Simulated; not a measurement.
# Na2Cl4, PBE: a self-consistent calculation at fixed positions

Program: an electronic-structure code (development build), plane waves with its own PAW datasets. The cell is a known structure type with other elements put in, then strained and with its atoms displaced. It was generated, and needn't be a real material.

## Input

Lengths are in Å, energies in eV and positions fractional. Keys for the starting density, mixing and convergence are left out.

```yaml
crystal:
  lattice:
    - [6.133511, -0.009076, -0.028263]
    - [-0.009353, 6.444722, -0.074028]
    - [-0.019023, -0.048354, 4.199566]
  atoms:
    - { symbol: Na, position: [0.996842, 0.992628, 0.988217] }
    - { symbol: Na, position: [0.491697, 0.493947, 0.502517] }
    - { symbol: Cl, position: [0.272699, 0.30753, 0.99467] }
    - { symbol: Cl, position: [0.717852, 0.67891, 0.997308] }
    - { symbol: Cl, position: [0.797088, 0.17959, 0.494507] }
    - { symbol: Cl, position: [0.230846, 0.83442, 0.488] }
kpoints:
  mp_grid: { grid: [3, 3, 4], shift: [0.0, 0.0, 0.0] }
magnetization:
  spin_polarized: false
scf:
  occupations: { method: tetrahedron }
  lower_state_search: "off"
hamiltonian:
  pseudopotentials: { kind: paw }
  xc: pbe
basis:
  ecutwfc: 420
```

## Result

- Free energy: -7295.5542 eV per cell, -1215.9257 eV per atom (its zero depends on the PAW datasets)
- Valence electrons: 46
- k-points at the start of the run: 19
- Spin: not polarised

Electrons near each atom are the smooth valence density's integral over a sphere (radii in Å: Na 1.40, Cl 1.28). The spheres may overlap, only waves up to 11 Å⁻¹ are summed, and the values aren't ionic charges.

| Atom | Electrons |
|---|---|
| Na 1 | 8.34 |
| Na 2 | 8.28 |
| Cl 3 | 6.05 |
| Cl 4 | 6.05 |
| Cl 5 | 6.04 |
| Cl 6 | 6.04 |

Long-wave Fourier components of the smooth valence density, as its integral over the cell times exp(-iG·r), in electrons:

| h k l | d, Å | Re | Im |
|---|---|---|---|
| 0 1 0 | 6.443 | 0.91 | -0.38 |
| 1 0 0 | 6.133 | 0.43 | -0.54 |
| 1 -1 0 | 4.449 | 17.2 | 0.12 |
| 1 1 0 | 4.436 | 16.2 | -0.75 |
| 0 0 1 | 4.199 | 0.02 | 0.38 |
| 0 1 -1 | 3.555 | 6.59 | 0.52 |
| 0 1 1 | 3.481 | 7.02 | 0.73 |
| 1 0 -1 | 3.479 | 10.9 | 0.32 |
| 1 0 1 | 3.450 | 10.7 | 0.89 |
| 0 2 0 | 3.222 | 4.06 | 1.07 |
| 1 1 -1 | 3.084 | -12.7 | 0.22 |
| 1 -1 1 | 3.068 | 12.3 | 0.48 |
| 2 0 0 | 3.067 | 0.18 | 1.71 |
| 1 -1 -1 | 3.040 | 12.4 | -1.68 |

This state isn't known to be the ground state.
